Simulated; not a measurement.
# Li2N2O6, PBE: a self-consistent calculation at fixed positions

Program: an electronic-structure code (development build), plane waves with its own PAW datasets. The cell is a slab in vacuum. It was generated, and needn't be a real material.

## Input

Lengths are in Å, energies in eV and positions fractional. Keys for the starting density, mixing and convergence are left out.

```yaml
crystal:
  lattice:
    - [4.715844, 0.0, 0.0]
    - [-2.321908, 4.066756, 0.0]
    - [0.0, 0.0, 21.3755663]
  atoms:
    - { symbol: Li, position: [0.960171, 0.040259, 0.4091572] }
    - { symbol: Li, position: [0.29184, 0.713122, 0.52682874] }
    - { symbol: "N", position: [0.944624, 0.021564, 0.58917054] }
    - { symbol: "N", position: [0.605495, 0.361871, 0.47059138] }
    - { symbol: O, position: [0.451399, 0.044094, 0.58921351] }
    - { symbol: O, position: [0.960183, 0.544367, 0.5908428] }
    - { symbol: O, position: [0.477459, 0.56015, 0.58094928] }
    - { symbol: O, position: [0.139047, 0.400762, 0.47127599] }
    - { symbol: O, position: [0.610122, 0.862372, 0.4679211] }
    - { symbol: O, position: [0.089536, 0.859252, 0.46592432] }
kpoints:
  mp_grid: { grid: [5, 5, 1], shift: [0.5, 0.0, 0.0] }
magnetization:
  spin_polarized: false
scf:
  occupations: { method: fermi_dirac }
hamiltonian:
  pseudopotentials: { kind: paw }
  xc: pbe
basis:
  ecutwfc: 420
```

## Result

- Free energy: -4549.3565 eV per cell, -454.9357 eV per atom (its zero depends on the PAW datasets)
- Energy extrapolated to zero smearing: -4549.1754 eV per cell
- Valence electrons: 52
- k-points at the start of the run: 13
- Spin: not polarised

Electrons near each atom are the smooth valence density's integral over a sphere (radii in Å: Li 1.40, N 1.02, O 0.95). The spheres may overlap, only waves up to 11 Å⁻¹ are summed, and the values aren't ionic charges.

| Atom | Electrons |
|---|---|
| Li 1 | 3.73 |
| Li 2 | 5.46 |
| N 3 | 3.91 |
| N 4 | 3.97 |
| O 5 | 5.13 |
| O 6 | 5.13 |
| O 7 | 5.14 |
| O 8 | 5.26 |
| O 9 | 5.26 |
| O 10 | 5.27 |

Long-wave Fourier components of the smooth valence density, as the integral over the cell of the density times exp(-iG·r), in electrons:

| h k l | d, Å | Re | Im |
|---|---|---|---|
| 0 0 1 | 21.376 | -47.3 | 6.55 |
| 0 0 2 | 10.688 | 34.7 | -9.82 |
| 0 0 3 | 7.125 | -18.4 | 7.97 |
| 0 0 4 | 5.344 | 3.10 | -1.33 |
| 0 0 5 | 4.275 | 7.30 | -7.90 |
| 1 0 0 | 4.095 | 0.72 | -2.31 |
| 0 1 0 | 4.067 | 0.52 | 4.89 |
| 1 -1 0 | 4.064 | -0.63 | 2.25 |
| 1 0 1 | 4.022 | -0.24 | 0.63 |
| 1 0 -1 | 4.022 | -0.69 | 4.18 |
| 0 1 1 | 3.995 | -0.96 | -6.30 |
| 0 1 -1 | 3.995 | 0.47 | -3.05 |
| 1 -1 1 | 3.993 | 1.81 | -4.35 |
| 1 -1 -1 | 3.993 | -0.59 | -0.29 |

This state isn't known to be the ground state.
